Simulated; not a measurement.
# P6Be2Ge2, r2SCAN: a self-consistent calculation at fixed positions

Program: an electronic-structure code (development build), plane waves with its own PAW datasets. The cell is disordered. It was generated, and needn't be a real material.

## Input

Lengths are in Å, energies in eV and positions fractional. Keys for the starting density, mixing and convergence are left out.

```yaml
crystal:
  lattice:
    - [6.132275, 0.078594, 0.10365]
    - [0.471838, 4.959493, -0.490923]
    - [-0.201799, -0.708086, 5.944812]
  atoms:
    - { symbol: P, position: [0.105669, 0.913973, 0.751524] }
    - { symbol: P, position: [0.265022, 0.821932, 0.221608] }
    - { symbol: P, position: [0.166088, 0.437212, 0.870817] }
    - { symbol: P, position: [0.736195, 0.849711, 0.945694] }
    - { symbol: P, position: [0.431223, 0.568576, 0.539335] }
    - { symbol: P, position: [0.078837, 0.321558, 0.396155] }
    - { symbol: Be, position: [0.476503, 0.079452, 0.687042] }
    - { symbol: Be, position: [0.784175, 0.366935, 0.702861] }
    - { symbol: Ge, position: [0.709007, 0.392718, 0.142354] }
    - { symbol: Ge, position: [0.813871, 0.89839, 0.401439] }
kpoints:
  mp_grid: { grid: [3, 4, 3], shift: [0.5, 0.0, 0.0] }
magnetization:
  spin_polarized: false
scf:
  occupations: { method: fermi_dirac }
  lower_state_search: "off"
hamiltonian:
  pseudopotentials: { kind: paw }
  xc: r2scan
basis:
  ecutwfc: 500
```

## Result

- Free energy: -13340.1516 eV per cell, -1334.0152 eV per atom (its zero depends on the PAW datasets)
- Energy extrapolated to zero smearing: -13340.0908 eV per cell
- Valence electrons: 62
- k-points at the start of the run: 19
- Spin: not polarised

Electrons near each atom are the smooth valence density's integral over a sphere (radii in Å: P 1.39, Be 1.31, Ge 1.40). The spheres may overlap, only waves up to 11 Å⁻¹ are summed, and the values aren't ionic charges.

| Atom | Electrons |
|---|---|
| P 1 | 4.28 |
| P 2 | 4.10 |
| P 3 | 4.24 |
| P 4 | 4.24 |
| P 5 | 4.24 |
| P 6 | 4.20 |
| Be 7 | 1.49 |
| Be 8 | 1.55 |
| Ge 9 | 12.63 |
| Ge 10 | 12.70 |

Long-wave Fourier components of the smooth valence density, as its integral over the cell times exp(-iG·r), in electrons:

| h k l | d, Å | Re | Im |
|---|---|---|---|
| 1 0 0 | 6.099 | 4.78 | 15.6 |
| 0 0 1 | 5.847 | -3.01 | -11.6 |
| 0 1 0 | 4.860 | -0.74 | 2.81 |
| 1 0 1 | 4.231 | 9.11 | 1.21 |
| 0 1 -1 | 4.213 | -8.13 | -8.38 |
| 1 0 -1 | 4.211 | -16.7 | 0.58 |
| 1 1 0 | 4.009 | 6.97 | 3.43 |
| 1 -1 0 | 3.622 | 5.39 | 0.01 |
| 1 1 -1 | 3.616 | 5.61 | -3.89 |
| 0 1 1 | 3.393 | -10.4 | -5.05 |
| 1 -1 1 | 3.334 | -13.3 | -9.99 |
| 1 1 1 | 3.064 | 2.80 | -13.9 |
| 2 0 0 | 3.050 | -16.9 | -0.87 |
| 0 0 2 | 2.923 | 0.26 | 2.11 |

This state isn't known to be the ground state.
